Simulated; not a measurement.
# Hg2Eu2, r2SCAN with spin-orbit coupling: a self-consistent calculation at fixed positions

Program: an electronic-structure code (development build), plane waves with its own PAW datasets. The cell is a known structure type with other elements put in, at an estimated volume. It was generated, and needn't be a real material.

## Input

Lengths are in Å, energies in eV and positions fractional. Keys for the starting density, mixing and convergence are left out.

```yaml
crystal:
  lattice:
    - [3.835646, 0.0, 0.0]
    - [0.0, 3.835646, 0.0]
    - [0.0, 0.0, 7.671292]
  atoms:
    - { symbol: Hg, position: [0.0, 0.0, 0.0] }
    - { symbol: Hg, position: [0.0, 0.0, 0.5] }
    - { symbol: Eu, position: [0.5, 0.5, 0.25], spin: 7, spin_axis: [0.0, 0.0, 1.0] }
    - { symbol: Eu, position: [0.5, 0.5, 0.75], spin: -7, spin_axis: [0.0, 0.0, 1.0] }
kpoints:
  mp_grid: { grid: [5, 5, 3], shift: [0.5, 0.5, 0.5] }
magnetization:
  noncollinear: true
  spin_orbit: true
scf:
  occupations: { method: fermi_dirac }
hamiltonian:
  pseudopotentials: { kind: paw_fr }
  xc: r2scan
basis:
  ecutwfc: 500
```

## Result

- Free energy: -45132.6964 eV per cell, -11283.1741 eV per atom (its zero depends on the PAW datasets)
- Energy extrapolated to zero smearing: -45132.6154 eV per cell
- Valence electrons: 74
- k-points at the start of the run: 12
- Spin: spinor wavefunctions
- Total spin moment of the cell: about (0.0, 0.0, 0.0) μB

Electrons near each atom are the smooth valence density's integral over a sphere (radii in Å: Hg 1.40, Eu 1.40). The spheres may overlap, only waves up to 11 Å⁻¹ are summed, and the values aren't ionic charges. The spin moments are the program's own, under a smooth weight round each atom that overlaps its neighbours', so an atom can show some of a neighbour's spin and they needn't add up to the total.

| Atom | Electrons | Spin moment (x, y, z), μB |
|---|---|---|
| Hg 1 | 18.67 | 0.00, 0.00, 0.00 |
| Hg 2 | 18.67 | 0.00, 0.00, 0.00 |
| Eu 3 | 14.78 | 0.00, 0.00, 6.43 |
| Eu 4 | 14.78 | 0.00, 0.00, -6.43 |

Long-wave Fourier components of the smooth valence density, as its integral over the cell times exp(-iG·r), in electrons:

| h k l | d, Å | Re | Im |
|---|---|---|---|
| 0 0 2 | 3.836 | 6.49 | 0.00 |
| 0 1 0 | 3.836 | 6.48 | 0.00 |
| 1 0 0 | 3.836 | 6.48 | 0.00 |
| 0 1 2 | 2.712 | 40.5 | 0.00 |
| 0 1 -2 | 2.712 | 40.5 | 0.00 |
| 1 0 2 | 2.712 | 40.5 | 0.00 |
| 1 0 -2 | 2.712 | 40.5 | 0.00 |
| 1 1 0 | 2.712 | 40.4 | 0.00 |
| 1 -1 0 | 2.712 | 40.4 | 0.00 |
| 1 1 2 | 2.215 | 3.64 | 0.00 |
| 1 1 -2 | 2.215 | 3.64 | 0.00 |
| 1 -1 2 | 2.215 | 3.64 | 0.00 |
| 1 -1 -2 | 2.215 | 3.64 | 0.00 |
| 0 0 4 | 1.918 | 25.6 | 0.00 |

This state isn't known to be the ground state.
